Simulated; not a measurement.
# La2Ge4Si2Li, a composed functional: a self-consistent calculation at fixed positions

Program: an electronic-structure code (development build), plane waves with its own PAW datasets. The cell is strained, with displaced atoms. It was generated, and needn't be a real material.

## Input

Lengths are in Å, energies in eV and positions fractional. Keys for the starting density, mixing and convergence are left out.

```yaml
crystal:
  lattice:
    - [4.175186, 0.000923, 0.000894]
    - [2.085247, -10.603998, -0.007048]
    - [-0.000943, -0.00311, -4.395241]
  atoms:
    - { symbol: La, position: [0.166359, 0.674111, 0.997376] }
    - { symbol: La, position: [0.818985, 0.329706, 0.999593] }
    - { symbol: Ge, position: [0.069398, 0.88537, 0.497006] }
    - { symbol: Ge, position: [0.937941, 0.113941, 0.506586] }
    - { symbol: Ge, position: [0.447036, 0.108456, 0.983017] }
    - { symbol: Ge, position: [0.562126, 0.883232, 0.99183] }
    - { symbol: Si, position: [0.286617, 0.424223, 0.520226] }
    - { symbol: Si, position: [0.717727, 0.567974, 0.502872] }
    - { symbol: Li, position: [0.019149, 0.997804, 0.979981] }
kpoints:
  mp_grid: { grid: [3, 1, 3], shift: [0, 0, 0] }
magnetization:
  spin_polarized: false
scf:
  occupations: { method: fermi_dirac }
hamiltonian:
  pseudopotentials: { kind: paw }
  xc: { preset: r2scan0, exx: 0.295 }
basis:
  ecutwfc: 500
```

## Result

The hybrid ran on the mesh above. Its free energy and density were then corrected to a 5×2×4 mesh, by adding the change that an r2SCAN run showed between the two meshes.

- Free energy: -31222.2951 eV per cell, -3469.1439 eV per atom (its zero depends on the PAW datasets)
- Valence electrons: 89
- k-points at the start of the run: 5
- Spin: not polarised

Electrons near each atom are the smooth valence density's integral over a sphere (radii in Å: La 1.40, Ge 1.40, Si 1.40, Li 1.40). The spheres may overlap, only waves up to 11 Å⁻¹ are summed, and the values aren't ionic charges.

| Atom | Electrons |
|---|---|
| La 1 | 8.16 |
| La 2 | 8.16 |
| Ge 3 | 12.93 |
| Ge 4 | 12.92 |
| Ge 5 | 13.00 |
| Ge 6 | 13.02 |
| Si 7 | 3.18 |
| Si 8 | 3.17 |
| Li 9 | 3.65 |

Long-wave Fourier components of the smooth valence density, as its integral over the cell times exp(-iG·r), in electrons:

| h k l | d, Å | Re | Im |
|---|---|---|---|
| 0 1 0 | 10.604 | 27.8 | 0.57 |
| 0 2 0 | 5.302 | 4.25 | 0.65 |
| 0 0 1 | 4.395 | 10.9 | 2.83 |
| 1 0 0 | 4.097 | 6.43 | 0.13 |
| 1 1 0 | 4.096 | 8.38 | -0.41 |
| 0 1 1 | 4.062 | 1.15 | 2.14 |
| 0 1 -1 | 4.058 | -0.51 | -0.88 |
| 1 -1 0 | 3.596 | -7.21 | -0.65 |
| 1 2 0 | 3.594 | -5.36 | -0.80 |
| 0 3 0 | 3.535 | -11.4 | -1.28 |
| 0 2 1 | 3.386 | -3.53 | 0.98 |
| 0 2 -1 | 3.381 | -5.69 | -0.36 |
| 1 0 -1 | 2.998 | -29.8 | 1.84 |
| 1 1 -1 | 2.997 | -29.6 | 1.36 |

This state isn't known to be the ground state.
